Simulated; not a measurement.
# Sr2Ni2O4, PBE +U: a self-consistent calculation at fixed positions

Program: an electronic-structure code (development build), plane waves with its own PAW datasets. The cell is strained, with displaced atoms. It was generated, and needn't be a real material.

## Input

Lengths are in Å, energies in eV and positions fractional. Keys for the starting density, mixing and convergence are left out.

```yaml
crystal:
  lattice:
    - [3.618173, 0.006664, -0.071299]
    - [1.793862, -8.402784, -0.059624]
    - [0.077949, -0.011473, -3.947798]
  atoms:
    - { symbol: Sr, position: [0.338254, 0.331621, 0.75824] }
    - { symbol: Sr, position: [0.676307, 0.659359, 0.237018] }
    - { symbol: Ni, position: [0.06985, 0.879954, 0.786448], spin: 2.0 }
    - { symbol: Ni, position: [0.931059, 0.109095, 0.238393], spin: 2.0 }
    - { symbol: O, position: [0.951631, 0.111576, 0.748909] }
    - { symbol: O, position: [0.079421, 0.888843, 0.248116] }
    - { symbol: O, position: [0.172733, 0.631022, 0.743882] }
    - { symbol: O, position: [0.828089, 0.374841, 0.27137] }
kpoints:
  mp_grid: { grid: [5, 2, 5], shift: [0.0, 0.0, 0.0] }
magnetization:
  spin_polarized: true
scf:
  occupations: { method: fermi_dirac, width: 0.0702 }
hamiltonian:
  pseudopotentials: { kind: paw }
  xc: pbe
  hubbard:
    projectors: all-electron-ortho-atomic
    sites: [{ species: Ni, l: d, u_eff: 5.6 }]
basis:
  ecutwfc: 420
```

## Result

- Free energy: -21037.5018 eV per cell, -2629.6877 eV per atom (its zero depends on the PAW datasets)
- Energy extrapolated to zero smearing: -21037.5018 eV per cell
- Valence electrons: 80
- k-points at the start of the run: 26
- Spin: collinear
- Total spin moment of the cell: about 0.0 μB

Electrons near each atom are the smooth valence density's integral over a sphere (radii in Å: Sr 1.40, Ni 1.38, O 0.95). The spheres may overlap, only waves up to 11 Å⁻¹ are summed, and the values aren't ionic charges. The spin moments are the program's own, from other spheres that don't overlap.

| Atom | Electrons | Spin moment, μB |
|---|---|---|
| Sr 1 | 8.10 | 0.00 |
| Sr 2 | 8.12 | 0.00 |
| Ni 3 | 17.87 | 0.00 |
| Ni 4 | 17.84 | -0.02 |
| O 5 | 5.68 | 0.00 |
| O 6 | 5.72 | 0.01 |
| O 7 | 5.59 | 0.01 |
| O 8 | 5.58 | -0.03 |

Long-wave Fourier components of the smooth valence density, as its integral over the cell times exp(-iG·r), in electrons:

| h k l | d, Å | Re | Im |
|---|---|---|---|
| 0 1 0 | 8.406 | 17.5 | 0.77 |
| 0 2 0 | 4.203 | -0.66 | -0.05 |
| 0 0 1 | 3.945 | 4.45 | -0.29 |
| 0 1 1 | 3.580 | -6.53 | 1.60 |
| 0 1 -1 | 3.564 | 13.5 | 2.65 |
| 1 0 0 | 3.538 | 34.4 | -0.70 |
| 1 1 0 | 3.532 | 34.6 | -0.05 |
| 1 -1 0 | 3.044 | 15.6 | -1.63 |
| 1 2 0 | 3.033 | 20.5 | 0.89 |
| 0 2 1 | 2.885 | -16.0 | -1.03 |
| 0 2 -1 | 2.868 | 16.2 | 4.21 |
| 0 3 0 | 2.802 | -3.71 | -1.11 |
| 1 1 1 | 2.685 | -16.4 | 0.52 |
| 1 0 1 | 2.684 | 24.7 | -1.43 |

This state isn't known to be the ground state.
